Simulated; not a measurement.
# Au3Be, PBE: a self-consistent calculation at fixed positions

Program: an electronic-structure code (development build), plane waves with its own PAW datasets. The cell is a known structure type with other elements put in, then strained and with its atoms displaced. It was generated, and needn't be a real material.

## Input

Lengths are in Å, energies in eV and positions fractional. Keys for the starting density, mixing and convergence are left out.

```yaml
crystal:
  lattice:
    - [3.99525, 0.004817, 0.017362]
    - [0.004817, 3.994112, -0.003465]
    - [0.017362, -0.003465, 3.968451]
  atoms:
    - { symbol: Au, position: [0.02012, 0.530751, 0.479261] }
    - { symbol: Au, position: [0.409419, 0.967905, 0.521475] }
    - { symbol: Au, position: [0.483596, 0.528294, 0.079291] }
    - { symbol: Be, position: [0.051971, 0.061826, 0.939087] }
kpoints:
  mp_grid: { grid: [5, 5, 5], shift: [0.5, 0.0, 0.0] }
magnetization:
  spin_polarized: false
scf:
  occupations: { method: methfessel_paxton, width: 0.0383 }
  lower_state_search: "off"
hamiltonian:
  pseudopotentials: { kind: paw }
  xc: pbe
basis:
  ecutwfc: 420
```

## Result

- Free energy: -39538.2678 eV per cell, -9884.5670 eV per atom (its zero depends on the PAW datasets)
- Energy extrapolated to zero smearing: -39538.2678 eV per cell
- Valence electrons: 59
- k-points at the start of the run: 63
- Spin: not polarised

Electrons near each atom are the smooth valence density's integral over a sphere (radii in Å: Au 1.40, Be 1.31). The spheres may overlap, only waves up to 11 Å⁻¹ are summed, and the values aren't ionic charges.

| Atom | Electrons |
|---|---|
| Au 1 | 18.21 |
| Au 2 | 18.23 |
| Au 3 | 18.11 |
| Be 4 | 1.73 |

Long-wave Fourier components of the smooth valence density, as its integral over the cell times exp(-iG·r), in electrons:

| h k l | d, Å | Re | Im |
|---|---|---|---|
| 1 0 0 | 3.995 | -11.2 | -11.3 |
| 0 1 0 | 3.994 | -13.2 | 7.76 |
| 0 0 1 | 3.968 | -14.9 | -6.36 |
| 1 1 0 | 2.828 | -7.12 | -5.37 |
| 1 0 1 | 2.828 | -10.9 | 8.89 |
| 1 -1 0 | 2.821 | -10.3 | -1.67 |
| 0 1 -1 | 2.818 | -10.2 | -10.9 |
| 0 1 1 | 2.813 | -8.23 | 5.51 |
| 1 0 -1 | 2.803 | -11.1 | 3.42 |
| 1 1 1 | 2.308 | 23.1 | -1.26 |
| 1 -1 1 | 2.307 | 25.7 | 1.89 |
| 1 1 -1 | 2.298 | 21.0 | 6.53 |
| 1 -1 -1 | 2.291 | 22.4 | 9.64 |
| 2 0 0 | 1.998 | 16.5 | 6.00 |

This state isn't known to be the ground state.
